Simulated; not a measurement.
# Ho2Cs2Se6Zn2, a composed functional +U: a self-consistent calculation at fixed positions

Program: an electronic-structure code (development build), plane waves with its own PAW datasets. The cell is disordered. It was generated, and needn't be a real material.

## Input

Lengths are in Å, energies in eV and positions fractional. Keys for the starting density, mixing and convergence are left out.

```yaml
crystal:
  lattice:
    - [7.392906, -0.127013, 0.443957]
    - [-0.648224, 6.042244, -1.41081]
    - [-1.358588, 0.044936, 8.408808]
  symmetry: { detect: false, time_reversal: true }
  atoms:
    - { symbol: Ho, position: [0.005399, 0.720223, 0.763088] }
    - { symbol: Ho, position: [0.694861, 0.490951, 0.029002] }
    - { symbol: Cs, position: [0.700336, 0.02447, 0.358691] }
    - { symbol: Cs, position: [0.219588, 0.580644, 0.161057] }
    - { symbol: Se, position: [0.459629, 0.26312, 0.656127] }
    - { symbol: Se, position: [0.820924, 0.152706, 0.761126] }
    - { symbol: Se, position: [0.33461, 0.128365, 0.90825] }
    - { symbol: Se, position: [0.322469, 0.83315, 0.564066] }
    - { symbol: Se, position: [0.427046, 0.724289, 0.842238] }
    - { symbol: Se, position: [0.2394, 0.130386, 0.343007] }
    - { symbol: Zn, position: [0.555507, 0.528847, 0.458784] }
    - { symbol: Zn, position: [0.932485, 0.08475, 0.045903] }
kpoints:
  mp_grid: { grid: [3, 3, 2], shift: [0.0, 0.0, 0.5] }
magnetization:
  spin_polarized: false
scf:
  occupations: { method: fermi_dirac }
hamiltonian:
  pseudopotentials: { kind: paw }
  xc: { exchange: r2scan, correlation: pbe }
  hubbard:
    projectors: all-electron-ortho-atomic
    sites: [{ species: Ho, l: f, u_eff: 2.25 }]
basis:
  ecutwfc: 500
```

## Result

- Free energy: -73540.0738 eV per cell, -6128.3395 eV per atom (its zero depends on the PAW datasets)
- Energy extrapolated to zero smearing: -73539.8344 eV per cell
- Valence electrons: 180
- k-points at the start of the run: 9
- Spin: not polarised

Electrons near each atom are the smooth valence density's integral over a sphere (radii in Å: Ho 1.40, Cs 1.40, Se 1.40, Zn 1.40). The spheres may overlap, only waves up to 11 Å⁻¹ are summed, and the values aren't ionic charges.

| Atom | Electrons |
|---|---|
| Ho 1 | 18.73 |
| Ho 2 | 18.76 |
| Cs 3 | 6.71 |
| Cs 4 | 6.71 |
| Se 5 | 14.88 |
| Se 6 | 14.99 |
| Se 7 | 14.95 |
| Se 8 | 14.93 |
| Se 9 | 14.92 |
| Se 10 | 14.85 |
| Zn 11 | 10.97 |
| Zn 12 | 11.01 |

Eigenvalues of the Hubbard occupation matrices (for one spin):

- Ho 1 4f: 0.01 0.33 1.00 1.00 1.00 1.00 1.00
- Ho 2 4f: 0.01 0.33 1.00 1.00 1.00 1.00 1.00

Long-wave Fourier components of the smooth valence density, as its integral over the cell times exp(-iG·r), in electrons:

| h k l | d, Å | Re | Im |
|---|---|---|---|
| 0 0 1 | 8.271 | 11.2 | 39.2 |
| 1 0 0 | 7.277 | -23.0 | -12.6 |
| 0 1 0 | 6.034 | 9.82 | -5.12 |
| 1 0 -1 | 5.857 | 16.4 | 22.8 |
| 0 1 -1 | 5.476 | 3.89 | -8.86 |
| 1 0 1 | 5.140 | 16.6 | 14.8 |
| 1 -1 0 | 5.054 | 5.56 | -27.7 |
| 1 -1 1 | 4.500 | 15.1 | -20.9 |
| 0 1 1 | 4.436 | -20.0 | 0.98 |
| 1 1 0 | 4.321 | 27.2 | -14.2 |
| 1 1 -1 | 4.261 | 20.9 | -21.6 |
| 1 -1 -1 | 4.147 | -5.36 | 22.5 |
| 0 0 2 | 4.136 | -0.97 | 13.2 |
| 0 1 -2 | 3.822 | -12.9 | -16.6 |

This state isn't known to be the ground state.
